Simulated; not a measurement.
# Cu2La2Y2F2, PBEsol with spin-orbit coupling: a self-consistent calculation at fixed positions

Program: an electronic-structure code (development build), plane waves with its own PAW datasets. The cell is a known structure type with other elements put in, at an estimated volume. It was generated, and needn't be a real material.

## Input

Lengths are in Å, energies in eV and positions fractional. Keys for the starting density, mixing and convergence are left out.

```yaml
crystal:
  lattice:
    - [4.097775, 0.0, 0.0]
    - [0.0, 4.097775, 0.0]
    - [0.0, 0.0, 8.863809]
  atoms:
    - { symbol: Cu, position: [0.25, 0.75, 0.5], spin: 1, spin_axis: [0.0, 0.0, 1.0] }
    - { symbol: Cu, position: [0.75, 0.25, 0.5], spin: -1, spin_axis: [0.0, 0.0, 1.0] }
    - { symbol: La, position: [0.25, 0.25, 0.1398] }
    - { symbol: La, position: [0.75, 0.75, 0.8602] }
    - { symbol: "Y", position: [0.25, 0.25, 0.6698] }
    - { symbol: "Y", position: [0.75, 0.75, 0.3302] }
    - { symbol: F, position: [0.25, 0.75, 0.0] }
    - { symbol: F, position: [0.75, 0.25, 0.0] }
kpoints:
  mp_grid: { grid: [5, 5, 2], shift: [0.0, 0.0, 0.0] }
magnetization:
  noncollinear: true
  spin_orbit: true
scf:
  occupations: { method: fermi_dirac, width: 0.142 }
hamiltonian:
  pseudopotentials: { kind: paw_fr }
  xc: pbesol
basis:
  ecutwfc: 420
```

## Result

- Free energy: -34704.6890 eV per cell, -4338.0861 eV per atom (its zero depends on the PAW datasets)
- Energy extrapolated to zero smearing: -34704.3954 eV per cell
- Valence electrons: 96
- k-points at the start of the run: 12
- Spin: spinor wavefunctions, with every site's spin moment under 0.01 μB

Electrons near each atom are the smooth valence density's integral over a sphere (radii in Å: Cu 1.40, La 1.40, Y 1.40, F 0.96). The spheres may overlap, only waves up to 11 Å⁻¹ are summed, and the values aren't ionic charges.

| Atom | Electrons |
|---|---|
| Cu 1 | 18.75 |
| Cu 2 | 18.75 |
| La 3 | 8.40 |
| La 4 | 8.40 |
| Y 5 | 9.28 |
| Y 6 | 9.28 |
| F 7 | 6.77 |
| F 8 | 6.77 |

Long-wave Fourier components of the smooth valence density, as its integral over the cell times exp(-iG·r), in electrons:

| h k l | d, Å | Re | Im |
|---|---|---|---|
| 0 0 1 | 8.864 | -20.6 | 0.00 |
| 0 0 2 | 4.432 | 35.2 | 0.00 |
| 0 1 1 | 3.720 | 2.99 | 0.00 |
| 0 1 -1 | 3.720 | -2.99 | 0.00 |
| 1 0 1 | 3.720 | 2.99 | 0.00 |
| 1 0 -1 | 3.720 | -2.99 | 0.00 |
| 0 1 2 | 3.009 | -16.8 | 0.00 |
| 0 1 -2 | 3.009 | 16.8 | 0.00 |
| 1 0 2 | 3.009 | -16.8 | 0.00 |
| 1 0 -2 | 3.009 | 16.8 | 0.00 |
| 0 0 3 | 2.955 | -14.5 | 0.00 |
| 1 1 0 | 2.898 | 21.6 | 0.00 |
| 1 -1 0 | 2.898 | -21.6 | 0.00 |
| 1 1 1 | 2.754 | -17.4 | 0.00 |

This state isn't known to be the ground state.
